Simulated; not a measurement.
# Ti2Ni2, PBE: a self-consistent calculation at fixed positions

Program: an electronic-structure code (development build), plane waves with its own PAW datasets. The cell matches entry 1523323 of the Crystallography Open Database, at 1.006 times its volume per atom.

## Input

Lengths are in Å, energies in eV and positions fractional. Keys for the starting density, mixing and convergence are left out.

```yaml
crystal:
  lattice:
    - [4.673478, 0.0, 0.0]
    - [0.0, 4.117469, 0.0]
    - [-0.407099, 0.0, 2.860419]
  atoms:
    - { symbol: Ti, position: [0.267, 0.25, 0.561] }
    - { symbol: Ti, position: [0.733, 0.75, 0.439] }
    - { symbol: Ni, position: [0.83, 0.25, 0.966] }
    - { symbol: Ni, position: [0.17, 0.75, 0.034] }
kpoints:
  mp_grid: { grid: [4, 5, 6], shift: [0.0, 0.0, 0.5] }
magnetization:
  spin_polarized: false
scf:
  occupations: { method: fermi_dirac }
  lower_state_search: "off"
hamiltonian:
  pseudopotentials: { kind: paw }
  xc: pbe
basis:
  ecutwfc: 420
```

## Result

- Free energy: -16680.3525 eV per cell, -4170.0881 eV per atom (its zero depends on the PAW datasets)
- Energy extrapolated to zero smearing: -16680.2876 eV per cell
- Valence electrons: 60
- k-points at the start of the run: 36
- Spin: not polarised

Electrons near each atom are the smooth valence density's integral over a sphere (radii in Å: Ti 1.40, Ni 1.38). The spheres may overlap, only waves up to 11 Å⁻¹ are summed, and the values aren't ionic charges.

| Atom | Electrons |
|---|---|
| Ti 1 | 11.08 |
| Ti 2 | 11.08 |
| Ni 3 | 17.94 |
| Ni 4 | 17.94 |

Long-wave Fourier components of the smooth valence density, as its integral over the cell times exp(-iG·r), in electrons:

| h k l | d, Å | Re | Im |
|---|---|---|---|
| 1 0 0 | 4.627 | 13.3 | 0.00 |
| 1 1 0 | 3.076 | 9.40 | 0.00 |
| 1 -1 0 | 3.076 | -9.40 | 0.00 |
| 0 0 1 | 2.860 | 13.0 | 0.00 |
| 1 0 -1 | 2.603 | 13.0 | 0.00 |
| 0 1 1 | 2.349 | 9.33 | 0.00 |
| 0 1 -1 | 2.349 | -9.33 | 0.00 |
| 2 0 0 | 2.313 | -23.6 | 0.00 |
| 1 0 1 | 2.293 | 11.9 | 0.00 |
| 1 1 -1 | 2.200 | 27.3 | 0.00 |
| 1 -1 -1 | 2.200 | -27.3 | 0.00 |
| 0 2 0 | 2.059 | -31.3 | 0.00 |
| 2 1 0 | 2.017 | 19.7 | 0.00 |
| 2 -1 0 | 2.017 | -19.7 | 0.00 |

This state isn't known to be the ground state.
